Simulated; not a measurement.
# Ag3Zn, PBE: a self-consistent calculation at fixed positions

Program: an electronic-structure code (development build), plane waves with its own PAW datasets. The cell is a known structure type with other elements put in, then strained and with its atoms displaced. It was generated, and needn't be a real material.

## Input

Lengths are in Å, energies in eV and positions fractional. Keys for the starting density, mixing and convergence are left out.

```yaml
crystal:
  lattice:
    - [4.000833, -0.010776, -0.088276]
    - [-0.010776, 4.091363, 0.028739]
    - [-0.088276, 0.028739, 4.192513]
  atoms:
    - { symbol: Ag, position: [0.0033, 0.478995, 0.426496] }
    - { symbol: Ag, position: [0.514646, 0.012777, 0.575251] }
    - { symbol: Ag, position: [0.50725, 0.489085, 0.982385] }
    - { symbol: Zn, position: [0.066256, 0.964656, 0.040903] }
kpoints:
  mp_grid: { grid: [5, 5, 4], shift: [0.5, 0.5, 0.0] }
magnetization:
  spin_polarized: false
scf:
  occupations: { method: fermi_dirac, width: 0.0927 }
  lower_state_search: "off"
hamiltonian:
  pseudopotentials: { kind: paw }
  xc: pbe
basis:
  ecutwfc: 420
```

## Result

- Free energy: -26090.3935 eV per cell, -6522.5984 eV per atom (its zero depends on the PAW datasets)
- Energy extrapolated to zero smearing: -26090.3845 eV per cell
- Valence electrons: 69
- k-points at the start of the run: 51
- Spin: not polarised

Electrons near each atom are the smooth valence density's integral over a sphere (radii in Å: Ag 1.40, Zn 1.40). The spheres may overlap, only waves up to 11 Å⁻¹ are summed, and the values aren't ionic charges.

| Atom | Electrons |
|---|---|
| Ag 1 | 18.15 |
| Ag 2 | 18.14 |
| Ag 3 | 18.18 |
| Zn 4 | 11.22 |

Long-wave Fourier components of the smooth valence density, as its integral over the cell times exp(-iG·r), in electrons:

| h k l | d, Å | Re | Im |
|---|---|---|---|
| 0 0 1 | 4.189 | -2.58 | -0.66 |
| 0 1 0 | 4.091 | -5.50 | -2.08 |
| 1 0 0 | 3.998 | -6.06 | -2.16 |
| 1 0 -1 | 2.957 | -3.56 | 11.1 |
| 0 1 1 | 2.947 | -4.20 | 11.0 |
| 0 1 -1 | 2.907 | -4.71 | -4.39 |
| 1 -1 0 | 2.866 | -5.55 | -4.28 |
| 1 1 0 | 2.852 | -3.87 | -0.56 |
| 1 0 1 | 2.832 | -6.39 | -17.5 |
| 1 -1 -1 | 2.412 | 34.8 | -6.41 |
| 1 1 -1 | 2.381 | 37.0 | -0.93 |
| 1 1 1 | 2.335 | 32.9 | -2.38 |
| 1 -1 1 | 2.322 | 32.8 | -7.22 |
| 0 0 2 | 2.095 | 24.9 | -1.43 |

This state isn't known to be the ground state.
